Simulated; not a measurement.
# KGdSe2, PBE: a self-consistent calculation at fixed positions

Program: an electronic-structure code (development build), plane waves with its own PAW datasets. The cell is a known structure type with other elements put in, then strained and with its atoms displaced. It was generated, and needn't be a real material.

## Input

Lengths are in Å, energies in eV and positions fractional. Keys for the starting density, mixing and convergence are left out.

```yaml
crystal:
  lattice:
    - [2.160841, 3.582663, -0.032092]
    - [-2.093117, 3.543562, 0.049945]
    - [-0.169574, -2.356939, 7.225194]
  atoms:
    - { symbol: K, position: [0.040878, 0.877484, 0.982271] }
    - { symbol: Gd, position: [0.428218, 0.53264, 0.44566] }
    - { symbol: Se, position: [0.197032, 0.232842, 0.687482] }
    - { symbol: Se, position: [0.719991, 0.776364, 0.25811] }
kpoints:
  mp_grid: { grid: [5, 5, 3], shift: [0.5, 0.0, 0.0] }
magnetization:
  spin_polarized: false
scf:
  occupations: { method: fermi_dirac }
  lower_state_search: "off"
hamiltonian:
  pseudopotentials: { kind: paw }
  xc: pbe
basis:
  ecutwfc: 420
```

## Result

- Free energy: -21807.2226 eV per cell, -5451.8057 eV per atom (its zero depends on the PAW datasets)
- Energy extrapolated to zero smearing: -21806.8059 eV per cell
- Valence electrons: 59
- k-points at the start of the run: 38
- Spin: not polarised

Electrons near each atom are the smooth valence density's integral over a sphere (radii in Å: K 1.40, Gd 1.40, Se 1.40). The spheres may overlap, only waves up to 11 Å⁻¹ are summed, and the values aren't ionic charges.

| Atom | Electrons |
|---|---|
| K 1 | 7.91 |
| Gd 2 | 15.85 |
| Se 3 | 15.05 |
| Se 4 | 15.23 |

Long-wave Fourier components of the smooth valence density, as its integral over the cell times exp(-iG·r), in electrons:

| h k l | d, Å | Re | Im |
|---|---|---|---|
| 0 0 1 | 7.227 | -13.7 | -5.55 |
| 0 0 2 | 3.613 | -5.73 | 1.53 |
| 1 0 0 | 3.611 | -3.46 | -6.26 |
| 0 1 0 | 3.593 | -4.22 | 6.46 |
| 1 0 -1 | 3.520 | -6.59 | -2.91 |
| 1 1 -1 | 3.512 | -6.14 | 3.38 |
| 0 1 -1 | 3.397 | -8.75 | 2.08 |
| 1 1 0 | 3.390 | -6.38 | 0.26 |
| 0 1 1 | 3.063 | 34.5 | 8.37 |
| 1 0 1 | 3.002 | 31.4 | 15.5 |
| 1 1 -2 | 2.970 | 35.3 | -5.30 |
| 1 0 -2 | 2.851 | 2.14 | -0.57 |
| 1 1 1 | 2.760 | 3.57 | 0.71 |
| 0 1 -2 | 2.730 | 3.64 | 7.67 |

This state isn't known to be the ground state.
